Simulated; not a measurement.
# Mg2In4S8, r2SCAN: a self-consistent calculation at fixed positions

Program: an electronic-structure code (development build), plane waves with its own PAW datasets. The cell is strained, with displaced atoms. It was generated, and needn't be a real material.

## Input

Lengths are in Å, energies in eV and positions fractional. Keys for the starting density, mixing and convergence are left out.

```yaml
crystal:
  lattice:
    - [0.001941, 5.183478, 5.551877]
    - [5.234431, 0.094789, 5.459028]
    - [5.298847, 5.155044, 0.030374]
  atoms:
    - { symbol: Mg, position: [0.988511, 0.020851, 0.990651] }
    - { symbol: Mg, position: [0.259069, 0.263551, 0.22279] }
    - { symbol: In, position: [0.617211, 0.636116, 0.628019] }
    - { symbol: In, position: [0.163052, 0.602599, 0.614042] }
    - { symbol: In, position: [0.611311, 0.634296, 0.118414] }
    - { symbol: In, position: [0.638855, 0.133891, 0.620283] }
    - { symbol: S, position: [0.373384, 0.409244, 0.383469] }
    - { symbol: S, position: [0.408815, 0.878032, 0.863552] }
    - { symbol: S, position: [0.381423, 0.389545, 0.852576] }
    - { symbol: S, position: [0.86199, 0.397214, 0.863542] }
    - { symbol: S, position: [0.822096, 0.415492, 0.393998] }
    - { symbol: S, position: [0.852424, 0.896765, 0.878585] }
    - { symbol: S, position: [0.364035, 0.843757, 0.385022] }
    - { symbol: S, position: [0.873611, 0.859619, 0.416364] }
kpoints:
  mp_grid: { grid: [3, 3, 3], shift: [0.5, 0.0, 0.0] }
magnetization:
  spin_polarized: false
scf:
  occupations: { method: fermi_dirac }
  lower_state_search: "off"
hamiltonian:
  pseudopotentials: { kind: paw }
  xc: r2scan
basis:
  ecutwfc: 500
```

## Result

- Free energy: -33558.6162 eV per cell, -2397.0440 eV per atom (its zero depends on the PAW datasets)
- Energy extrapolated to zero smearing: -33558.6162 eV per cell
- Valence electrons: 120
- k-points at the start of the run: 14
- Spin: not polarised

Electrons near each atom are the smooth valence density's integral over a sphere (radii in Å: Mg 1.40, In 1.40, S 1.32). The spheres may overlap, only waves up to 11 Å⁻¹ are summed, and the values aren't ionic charges.

| Atom | Electrons |
|---|---|
| Mg 1 | 9.16 |
| Mg 2 | 8.96 |
| In 3 | 11.57 |
| In 4 | 11.74 |
| In 5 | 11.58 |
| In 6 | 11.53 |
| S 7 | 5.61 |
| S 8 | 5.52 |
| S 9 | 5.59 |
| S 10 | 5.51 |
| S 11 | 5.50 |
| S 12 | 5.47 |
| S 13 | 5.53 |
| S 14 | 5.45 |

Long-wave Fourier components of the smooth valence density, as the integral over the cell of the density times exp(-iG·r), in electrons:

| h k l | d, Å | Re | Im |
|---|---|---|---|
| 1 1 1 | 6.155 | -9.88 | -8.79 |
| 1 0 0 | 6.146 | -12.3 | 7.90 |
| 0 0 1 | 6.106 | -8.07 | 9.90 |
| 0 1 0 | 6.007 | -10.7 | 8.07 |
| 1 1 0 | 5.489 | 4.08 | 0.72 |
| 0 1 1 | 5.265 | 4.98 | -1.52 |
| 1 0 1 | 5.120 | -1.28 | 0.24 |
| 1 0 -1 | 3.822 | 16.2 | 0.71 |
| 2 1 1 | 3.789 | 15.8 | 3.71 |
| 1 2 1 | 3.777 | 15.8 | 1.18 |
| 0 1 -1 | 3.701 | 15.3 | -4.00 |
| 1 1 2 | 3.695 | 15.5 | 3.26 |
| 1 -1 0 | 3.647 | 16.1 | 7.64 |
| 2 1 0 | 3.304 | 19.8 | 18.5 |

This state isn't known to be the ground state.
